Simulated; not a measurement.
# Al3Y3Ge2Ni, PBE +U: a self-consistent calculation at fixed positions

Program: an electronic-structure code (development build), plane waves with its own PAW datasets. The cell is a slab in vacuum. It was generated, and needn't be a real material.

## Input

Lengths are in Å, energies in eV and positions fractional. Keys for the starting density, mixing and convergence are left out.

```yaml
crystal:
  lattice:
    - [4.169594, 0.0, 0.0]
    - [-0.154455, 7.13305, 0.0]
    - [0.0, 0.0, 23.13287974]
  atoms:
    - { symbol: Al, position: [0.496996, 0.218035, 0.43194636] }
    - { symbol: Al, position: [0.497816, 0.778901, 0.36744236] }
    - { symbol: Al, position: [0.49703, 0.99883, 0.50274761] }
    - { symbol: "Y", position: [0.984799, 0.59553, 0.43226253] }
    - { symbol: "Y", position: [0.995093, 0.40299, 0.55070124] }
    - { symbol: "Y", position: [0.000915, 0.998549, 0.61030147] }
    - { symbol: Ge, position: [0.501502, 0.34418, 0.63255764] }
    - { symbol: Ge, position: [0.499207, 0.660479, 0.53126136] }
    - { symbol: Ni, position: [0.001555, 0.999776, 0.43335572], spin: 2.0 }
kpoints:
  mp_grid: { grid: [4, 3, 1], shift: [0.5, 0.5, 0.0] }
magnetization:
  spin_polarized: true
scf:
  occupations: { method: fermi_dirac }
  lower_state_search: "off"
hamiltonian:
  pseudopotentials: { kind: paw }
  xc: pbe
  hubbard: { projectors: atomic, sites: [{ species: Ni, l: d, u_eff: 2.96 }] }
efield:
  axis: 3
  dipole_correction: true
basis:
  ecutwfc: 420
```

## Result

- Free energy: -27584.0663 eV per cell, -3064.8963 eV per atom (its zero depends on the PAW datasets)
- Energy extrapolated to zero smearing: -27583.9530 eV per cell
- Valence electrons: 88
- k-points at the start of the run: 6
- Spin: collinear, with every site's spin moment under 0.01 μB

Electrons near each atom are the smooth valence density's integral over a sphere (radii in Å: Al 1.40, Y 1.40, Ge 1.40, Ni 1.38). The spheres may overlap, only waves up to 11 Å⁻¹ are summed, and the values aren't ionic charges.

| Atom | Electrons |
|---|---|
| Al 1 | 2.01 |
| Al 2 | 1.75 |
| Al 3 | 2.18 |
| Y 4 | 8.90 |
| Y 5 | 8.98 |
| Y 6 | 8.72 |
| Ge 7 | 12.72 |
| Ge 8 | 12.95 |
| Ni 9 | 17.44 |

Eigenvalues of the Hubbard occupation matrices (spin up; spin down):

- Ni 9 3d: 0.89 0.93 0.93 0.94 0.94; 0.89 0.93 0.93 0.94 0.94

Long-wave Fourier components of the smooth valence density, as its integral over the cell times exp(-iG·r), in electrons:

| h k l | d, Å | Re | Im |
|---|---|---|---|
| 0 0 1 | 23.133 | -75.4 | 8.20 |
| 0 0 2 | 11.566 | 44.3 | -9.48 |
| 0 0 3 | 7.711 | -10.7 | 2.23 |
| 0 1 0 | 7.133 | -0.14 | 0.11 |
| 0 1 1 | 6.816 | 10.6 | -10.3 |
| 0 1 -1 | 6.816 | -10.1 | 4.78 |
| 0 1 2 | 6.071 | -14.6 | 21.7 |
| 0 1 -2 | 6.071 | 12.7 | -4.25 |
| 0 0 4 | 5.783 | -11.9 | 8.58 |
| 0 1 3 | 5.236 | 11.1 | -29.1 |
| 0 1 -3 | 5.236 | -5.08 | 1.98 |
| 0 0 5 | 4.627 | 19.1 | -15.1 |
| 0 1 4 | 4.492 | -4.36 | 29.5 |
| 0 1 -4 | 4.492 | -8.54 | -2.53 |

This state isn't known to be the ground state.
